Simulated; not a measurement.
# Mg2Ge2Ba, r2SCAN: a self-consistent calculation at fixed positions

Program: an electronic-structure code (development build), plane waves with its own PAW datasets. The cell is strained, with displaced atoms. It was generated, and needn't be a real material.

## Input

Lengths are in Å, energies in eV and positions fractional. Keys for the starting density, mixing and convergence are left out.

```yaml
crystal:
  lattice:
    - [-0.007312, 4.755781, 0.25095]
    - [4.505162, -0.007312, -0.232135]
    - [2.530519, 2.069817, -5.446562]
  atoms:
    - { symbol: Mg, position: [0.740218, 0.232633, 0.500869] }
    - { symbol: Mg, position: [0.246691, 0.750902, 0.514601] }
    - { symbol: Ge, position: [0.404469, 0.391594, 0.209286] }
    - { symbol: Ge, position: [0.625088, 0.625158, 0.760078] }
    - { symbol: Ba, position: [0.015602, 0.997735, 0.985045] }
kpoints:
  mp_grid: { grid: [4, 5, 4], shift: [0.5, 0.0, 0.0] }
magnetization:
  spin_polarized: false
scf:
  occupations: { method: fermi_dirac, width: 0.0213 }
  lower_state_search: "off"
hamiltonian:
  pseudopotentials: { kind: paw }
  xc: r2scan
basis:
  ecutwfc: 500
```

## Result

- Free energy: -18425.0898 eV per cell, -3685.0180 eV per atom (its zero depends on the PAW datasets)
- Energy extrapolated to zero smearing: -18425.0889 eV per cell
- Valence electrons: 58
- k-points at the start of the run: 40
- Spin: not polarised

Electrons near each atom are the smooth valence density's integral over a sphere (radii in Å: Mg 1.40, Ge 1.40, Ba 1.40). The spheres may overlap, only waves up to 11 Å⁻¹ are summed, and the values aren't ionic charges.

| Atom | Electrons |
|---|---|
| Mg 1 | 9.09 |
| Mg 2 | 9.03 |
| Ge 3 | 13.06 |
| Ge 4 | 13.15 |
| Ba 5 | 7.42 |

Long-wave Fourier components of the smooth valence density, as the integral over the cell of the density times exp(-iG·r), in electrons:

| h k l | d, Å | Re | Im |
|---|---|---|---|
| 0 0 1 | 5.411 | -6.65 | 1.83 |
| 1 0 0 | 4.521 | -12.5 | 1.09 |
| 0 1 1 | 4.304 | -14.0 | -0.18 |
| 1 0 1 | 4.175 | -10.7 | -0.09 |
| 0 1 0 | 4.002 | -10.5 | 1.00 |
| 1 1 1 | 3.265 | 9.62 | -1.61 |
| 1 -1 0 | 3.248 | 9.44 | -1.08 |
| 1 0 -1 | 3.032 | 13.1 | -2.59 |
| 1 -1 -1 | 2.988 | 21.2 | -0.70 |
| 0 1 2 | 2.964 | 14.9 | 1.92 |
| 1 1 2 | 2.796 | 19.7 | 0.43 |
| 1 1 0 | 2.796 | 19.2 | 0.61 |
| 1 0 2 | 2.730 | 11.2 | 1.28 |
| 0 0 2 | 2.705 | -1.08 | -4.15 |

This state isn't known to be the ground state.
